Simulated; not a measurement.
# Rh2, r2SCAN: a self-consistent calculation at fixed positions

Program: an electronic-structure code (development build), plane waves with its own PAW datasets. The cell is a known structure type with other elements put in, at an estimated volume. It was generated, and needn't be a real material.

## Input

Lengths are in Å, energies in eV and positions fractional. Keys for the starting density, mixing and convergence are left out.

```yaml
crystal:
  lattice:
    - [1.34415, 2.328136, 0.0]
    - [-1.34415, 2.328136, 0.0]
    - [0.0, 0.0, 4.247339]
  atoms:
    - { symbol: Rh, position: [0.33333, 0.33334, 0.25] }
    - { symbol: Rh, position: [0.66666, 0.66667, 0.75] }
kpoints:
  mp_grid: { grid: [8, 8, 4], shift: [0.0, 0.0, 0.5] }
magnetization:
  spin_polarized: false
scf:
  occupations: { method: fermi_dirac }
  lower_state_search: "off"
hamiltonian:
  pseudopotentials: { kind: paw }
  xc: r2scan
basis:
  ecutwfc: 500
```

## Result

- Free energy: -12830.4131 eV per cell, -6415.2065 eV per atom (its zero depends on the PAW datasets)
- Energy extrapolated to zero smearing: -12830.3476 eV per cell
- Valence electrons: 34
- k-points at the start of the run: 20
- Spin: not polarised

Electrons near each atom are the smooth valence density's integral over a sphere (radii in Å: Rh 1.40). The spheres may overlap, only waves up to 11 Å⁻¹ are summed, and the values aren't ionic charges.

| Atom | Electrons |
|---|---|
| Rh 1 | 16.55 |
| Rh 2 | 16.55 |

Long-wave Fourier components of the smooth valence density, as its integral over the cell times exp(-iG·r), in electrons:

| h k l | d, Å | Re | Im |
|---|---|---|---|
| 1 0 0 | 2.328 | -8.21 | 0.00 |
| 0 1 0 | 2.328 | -8.21 | 0.00 |
| 1 1 0 | 2.328 | -8.21 | 0.00 |
| 0 0 2 | 2.124 | -14.5 | 0.00 |
| 0 1 1 | 2.042 | -11.9 | 0.00 |
| 0 1 -1 | 2.042 | 11.9 | 0.00 |
| 1 0 1 | 2.042 | -11.9 | 0.00 |
| 1 0 -1 | 2.042 | 11.9 | 0.00 |
| 1 1 1 | 2.042 | 11.9 | 0.00 |
| 1 1 -1 | 2.042 | -11.9 | 0.00 |
| 1 0 2 | 1.569 | 4.21 | 0.00 |
| 1 0 -2 | 1.569 | 4.21 | 0.00 |
| 0 1 2 | 1.569 | 4.21 | 0.00 |
| 0 1 -2 | 1.569 | 4.21 | 0.00 |

This state isn't known to be the ground state.
